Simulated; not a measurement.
# Tl2Au6Rb4, a composed functional: a self-consistent calculation at fixed positions

Program: an electronic-structure code (development build), plane waves with its own PAW datasets. The cell is disordered. It was generated, and needn't be a real material.

## Input

Lengths are in Å, energies in eV and positions fractional. Keys for the starting density, mixing and convergence are left out.

```yaml
crystal:
  lattice:
    - [7.735745, 0.844677, -0.919489]
    - [-0.617503, 7.610729, 1.639808]
    - [0.573514, 0.330172, 5.94805]
  atoms:
    - { symbol: Tl, position: [0.636958, 0.755948, 0.083299] }
    - { symbol: Tl, position: [0.828438, 0.967668, 0.309286] }
    - { symbol: Au, position: [0.866786, 0.328572, 0.138024] }
    - { symbol: Au, position: [0.090664, 0.900442, 0.624366] }
    - { symbol: Au, position: [0.618758, 0.201114, 0.415577] }
    - { symbol: Au, position: [0.391451, 0.574991, 0.899093] }
    - { symbol: Au, position: [0.40735, 0.621447, 0.432509] }
    - { symbol: Au, position: [0.060743, 0.1153, 0.955069] }
    - { symbol: Rb, position: [0.054071, 0.693625, 0.132366] }
    - { symbol: Rb, position: [0.23113, 0.265541, 0.373897] }
    - { symbol: Rb, position: [0.489763, 0.165055, 0.917456] }
    - { symbol: Rb, position: [0.78534, 0.570954, 0.644376] }
kpoints:
  mp_grid: { grid: [3, 3, 3], shift: [0.0, 0.0, 0.5] }
magnetization:
  spin_polarized: false
scf:
  occupations: { method: methfessel_paxton, width: 0.018 }
  lower_state_search: "off"
hamiltonian:
  pseudopotentials: { kind: paw }
  xc: { exchange: { b88: 0.82, rpbe: 0.18 }, correlation: pbesol }
basis:
  ecutwfc: 420
```

## Result

- Free energy: -115347.8075 eV per cell, -9612.3173 eV per atom (its zero depends on the PAW datasets)
- Energy extrapolated to zero smearing: -115347.8074 eV per cell
- Valence electrons: 176
- k-points at the start of the run: 14
- Spin: not polarised

Electrons near each atom are the smooth valence density's integral over a sphere (radii in Å: Tl 1.40, Au 1.40, Rb 1.40). The spheres may overlap, only waves up to 11 Å⁻¹ are summed, and the values aren't ionic charges.

| Atom | Electrons |
|---|---|
| Tl 1 | 11.38 |
| Tl 2 | 11.50 |
| Au 3 | 17.95 |
| Au 4 | 17.81 |
| Au 5 | 17.92 |
| Au 6 | 17.81 |
| Au 7 | 17.82 |
| Au 8 | 17.84 |
| Rb 9 | 7.56 |
| Rb 10 | 7.54 |
| Rb 11 | 7.52 |
| Rb 12 | 7.52 |

Long-wave Fourier components of the smooth valence density, as its integral over the cell times exp(-iG·r), in electrons:

| h k l | d, Å | Re | Im |
|---|---|---|---|
| 1 0 0 | 7.835 | 1.73 | 3.99 |
| 0 1 0 | 7.552 | 1.36 | -3.23 |
| 0 0 1 | 5.786 | 5.78 | -18.2 |
| 1 1 0 | 5.455 | 48.1 | -3.33 |
| 1 -1 0 | 5.419 | 16.8 | 15.6 |
| 0 1 1 | 5.290 | -20.2 | -5.08 |
| 1 0 -1 | 4.693 | -11.7 | -0.50 |
| 1 0 1 | 4.617 | 38.1 | 2.06 |
| 1 -1 -1 | 4.407 | -12.6 | 2.02 |
| 1 1 1 | 4.362 | -4.69 | -17.6 |
| 0 1 -1 | 4.114 | 7.88 | -8.53 |
| 2 0 0 | 3.917 | 17.8 | 1.14 |
| 0 2 0 | 3.776 | -13.2 | -29.2 |
| 1 1 -1 | 3.667 | -17.1 | -32.4 |

This state isn't known to be the ground state.
